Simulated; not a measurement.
# Gd2H4Si4, r2SCAN +U: a self-consistent calculation at fixed positions

Program: an electronic-structure code (development build), plane waves with its own PAW datasets. The cell is a known structure type with other elements put in, at an estimated volume. It was generated, and needn't be a real material.

## Input

Lengths are in Å, energies in eV and positions fractional. Keys for the starting density, mixing and convergence are left out.

```yaml
crystal:
  lattice:
    - [3.96281937, 6.86380501, 0.0]
    - [-1.98140968, 3.4319025, 0.0]
    - [0.0, 0.0, 6.28438641]
  atoms:
    - { symbol: Gd, position: [0.0, 0.0, 0.0], spin: 7.0 }
    - { symbol: Gd, position: [0.5, 0.0, 0.0], spin: -7.0 }
    - { symbol: H, position: [0.16665, 0.3334, 0.6432] }
    - { symbol: H, position: [0.66665, 0.3334, 0.6432] }
    - { symbol: H, position: [0.33335, 0.6666, 0.3568] }
    - { symbol: H, position: [0.83335, 0.6666, 0.3568] }
    - { symbol: Si, position: [0.16665, 0.3334, 0.2617] }
    - { symbol: Si, position: [0.66665, 0.3334, 0.2617] }
    - { symbol: Si, position: [0.33335, 0.6666, 0.7383] }
    - { symbol: Si, position: [0.83335, 0.6666, 0.7383] }
kpoints:
  mp_grid: { grid: [3, 5, 3], shift: [0.0, 0.0, 0.0] }
magnetization:
  spin_polarized: true
scf:
  occupations: { method: fermi_dirac }
hamiltonian:
  pseudopotentials: { kind: paw }
  xc: r2scan
  hubbard:
    projectors: all-electron-ortho-atomic
    sites: [{ species: Gd, l: f, u_eff: 7.39 }]
basis:
  ecutwfc: 500
```

## Result

- Free energy: -21303.3642 eV per cell, -2130.3364 eV per atom (its zero depends on the PAW datasets)
- Energy extrapolated to zero smearing: -21303.2717 eV per cell
- Valence electrons: 56
- k-points at the start of the run: 23
- Spin: collinear
- Total spin moment of the cell: about 0.0 μB

Electrons near each atom are the smooth valence density's integral over a sphere (radii in Å: Gd 1.40, H 0.66, Si 1.40). The spheres may overlap, only waves up to 11 Å⁻¹ are summed, and the values aren't ionic charges. The spin moments are the program's own, from other spheres that don't overlap.

| Atom | Electrons | Spin moment, μB |
|---|---|---|
| Gd 1 | 15.87 | 7.16 |
| Gd 2 | 15.87 | -7.16 |
| H 3 | 0.48 | 0.00 |
| H 4 | 0.48 | 0.00 |
| H 5 | 0.48 | 0.00 |
| H 6 | 0.48 | 0.00 |
| Si 7 | 3.02 | -0.01 |
| Si 8 | 3.02 | 0.01 |
| Si 9 | 3.02 | 0.01 |
| Si 10 | 3.02 | -0.01 |

Long-wave Fourier components of the smooth valence density, as its integral over the cell times exp(-iG·r), in electrons:

| h k l | d, Å | Re | Im |
|---|---|---|---|
| 0 0 1 | 6.284 | 27.8 | 0.00 |
| 2 1 0 | 3.432 | 18.8 | 0.00 |
| 2 0 0 | 3.432 | 18.8 | 0.00 |
| 0 1 0 | 3.432 | 18.8 | 0.00 |
| 0 0 2 | 3.142 | 16.5 | 0.00 |
| 2 1 1 | 3.012 | 23.5 | 0.00 |
| 2 1 -1 | 3.012 | 19.7 | 0.00 |
| 2 0 1 | 3.012 | 19.7 | 0.00 |
| 2 0 -1 | 3.012 | 23.5 | 0.00 |
| 0 1 1 | 3.012 | 19.7 | 0.00 |
| 0 1 -1 | 3.012 | 23.5 | 0.00 |
| 2 1 2 | 2.317 | 18.5 | 0.00 |
| 2 1 -2 | 2.317 | 15.1 | 0.00 |
| 2 0 2 | 2.317 | 15.0 | 0.00 |

This state isn't known to be the ground state.
